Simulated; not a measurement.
# O8Tm4, r2SCAN: a self-consistent calculation at fixed positions

Program: an electronic-structure code (development build), plane waves with its own PAW datasets. The system is an isolated atom, molecule or cluster in a periodic box.

## Input

Lengths are in Å, energies in eV and positions fractional. Keys for the starting density, mixing and convergence are left out.

```yaml
crystal:
  lattice:
    - [15.479754, 0.0, 0.0]
    - [0.0, 14.431708, 0.0]
    - [0.0, 0.0, 11.573112]
  atoms:
    - { symbol: O, position: [0.500272676, 0.529849578, 0.483359703] }
    - { symbol: Tm, position: [0.616170754, 0.492177359, 0.397955434] }
    - { symbol: Tm, position: [0.438994219, 0.393520115, 0.521435063] }
    - { symbol: Tm, position: [0.395518113, 0.607208625, 0.374717688] }
    - { symbol: Tm, position: [0.534290653, 0.619245661, 0.625282312] }
    - { symbol: O, position: [0.654344396, 0.581201775, 0.535586785] }
    - { symbol: O, position: [0.558229528, 0.353882948, 0.44280885] }
    - { symbol: O, position: [0.337690831, 0.473303851, 0.425386056] }
    - { symbol: O, position: [0.431427277, 0.699505432, 0.518643419] }
    - { symbol: O, position: [0.395913734, 0.300494568, 0.384689459] }
    - { symbol: O, position: [0.719850199, 0.413831257, 0.49920185] }
    - { symbol: O, position: [0.280149801, 0.648017414, 0.470016003] }
kpoints:
  mp_grid: { grid: [1, 1, 1], shift: [0.0, 0.0, 0.0] }
magnetization:
  spin_polarized: false
scf:
  occupations: { method: fermi_dirac, width: 0.0741 }
  lower_state_search: standard
hamiltonian:
  pseudopotentials: { kind: paw }
  xc: r2scan
basis:
  ecutwfc: 500
```

## Result

- Free energy: -56226.2283 eV per cell, -4685.5190 eV per atom (its zero depends on the PAW datasets)
- Energy extrapolated to zero smearing: -56225.8523 eV per cell
- Valence electrons: 140
- k-points at the start of the run: 1
- Spin: not polarised

Electrons near each atom are the smooth valence density's integral over a sphere (radii in Å: O 0.95, Tm 1.40). The spheres may overlap, only waves up to 11 Å⁻¹ are summed, and the values aren't ionic charges.

| Atom | Electrons |
|---|---|
| O 1 | 5.77 |
| Tm 2 | 21.04 |
| Tm 3 | 21.02 |
| Tm 4 | 20.97 |
| Tm 5 | 20.93 |
| O 6 | 5.57 |
| O 7 | 5.50 |
| O 8 | 5.48 |
| O 9 | 5.49 |
| O 10 | 5.33 |
| O 11 | 5.29 |
| O 12 | 5.32 |

Long-wave Fourier components of the smooth valence density, as its integral over the cell times exp(-iG·r), in electrons:

| h k l | d, Å | Re | Im |
|---|---|---|---|
| 1 0 0 | 15.480 | -107 | -6.62 |
| 0 1 0 | 14.432 | -107 | 13.8 |
| 0 0 1 | 11.573 | -117 | -18.9 |
| 1 1 0 | 10.556 | 87.1 | -11.8 |
| 1 -1 0 | 10.556 | 74.9 | 9.11 |
| 1 0 1 | 9.269 | 79.4 | 15.6 |
| 1 0 -1 | 9.269 | 97.4 | -5.03 |
| 0 1 1 | 9.029 | 82.5 | 8.79 |
| 0 1 -1 | 9.029 | 95.0 | -24.0 |
| 1 1 1 | 7.799 | -60.4 | -10.8 |
| 1 1 -1 | 7.799 | -83.5 | 23.4 |
| 1 -1 1 | 7.799 | -64.0 | -5.26 |
| 1 -1 -1 | 7.799 | -58.9 | -1.94 |
| 2 0 0 | 7.740 | 41.5 | 11.3 |

This state isn't known to be the ground state.
